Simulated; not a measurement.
# CrO3Bi, PBE with spin-orbit coupling: a self-consistent calculation at fixed positions

Program: an electronic-structure code (development build), plane waves with its own PAW datasets. The cell is a known structure type with other elements put in, at an estimated volume. It was generated, and needn't be a real material.

## Input

Lengths are in Å, energies in eV and positions fractional. Keys for the starting density, mixing and convergence are left out.

```yaml
crystal:
  lattice:
    - [3.99579156, 0.0, 0.0]
    - [0.02789545, 3.99569083, 0.0]
    - [0.02789545, 0.02770406, 3.99559917]
  atoms:
    - { symbol: Cr, position: [0.5, 0.5, 0.5], spin: 3, spin_axis: [-0.64259, -0.395, 0.65654] }
    - { symbol: O, position: [0.0, 0.5, 0.5] }
    - { symbol: O, position: [0.5, 0.0, 0.5] }
    - { symbol: O, position: [0.5, 0.5, 0.0] }
    - { symbol: Bi, position: [0.0, 0.0, 0.0] }
kpoints:
  mp_grid: { grid: [5, 5, 5], shift: [0.0, 0.0, 0.0] }
magnetization:
  noncollinear: true
  spin_orbit: true
scf:
  occupations: { method: fermi_dirac, width: 0.0619 }
hamiltonian:
  pseudopotentials: { kind: paw_fr }
  xc: pbe
basis:
  ecutwfc: 420
```

## Result

- Free energy: -17517.6705 eV per cell, -3503.5341 eV per atom (its zero depends on the PAW datasets)
- Energy extrapolated to zero smearing: -17517.6639 eV per cell
- Valence electrons: 47
- k-points at the start of the run: 63
- Spin: spinor wavefunctions
- Total spin moment of the cell: about (-1.5, -1.6, -1.7) μB

Electrons near each atom are the smooth valence density's integral over a sphere (radii in Å: Cr 1.40, O 0.95, Bi 1.40). The spheres may overlap, only waves up to 11 Å⁻¹ are summed, and the values aren't ionic charges. The spin moments are the program's own, under a smooth weight round each atom that overlaps its neighbours', so an atom can show some of a neighbour's spin and they needn't add up to the total.

| Atom | Electrons | Spin moment (x, y, z), μB |
|---|---|---|
| Cr 1 | 13.94 | -1.28, -1.31, -1.45 |
| O 2 | 5.61 | -0.12, -0.12, -0.13 |
| O 3 | 5.61 | -0.12, -0.12, -0.13 |
| O 4 | 5.61 | -0.12, -0.12, -0.13 |
| Bi 5 | 12.43 | -0.03, -0.03, -0.04 |

Long-wave Fourier components of the smooth valence density, as the integral over the cell of the density times exp(-iG·r), in electrons:

| h k l | d, Å | Re | Im |
|---|---|---|---|
| 0 0 1 | 3.996 | -5.95 | 0.00 |
| 1 0 0 | 3.996 | -5.95 | 0.00 |
| 0 1 0 | 3.996 | -5.95 | 0.00 |
| 1 0 1 | 2.835 | 11.9 | 0.00 |
| 0 1 1 | 2.835 | 11.9 | 0.00 |
| 1 1 0 | 2.835 | 11.9 | 0.00 |
| 1 0 -1 | 2.816 | 11.9 | 0.00 |
| 1 -1 0 | 2.816 | 11.9 | 0.00 |
| 0 1 -1 | 2.816 | 11.9 | 0.00 |
| 1 1 1 | 2.323 | 8.87 | 0.00 |
| 1 -1 -1 | 2.301 | 8.75 | 0.00 |
| 1 1 -1 | 2.301 | 8.75 | 0.00 |
| 1 -1 1 | 2.301 | 8.75 | 0.00 |
| 0 0 2 | 1.998 | 20.0 | 0.00 |

This state isn't known to be the ground state.
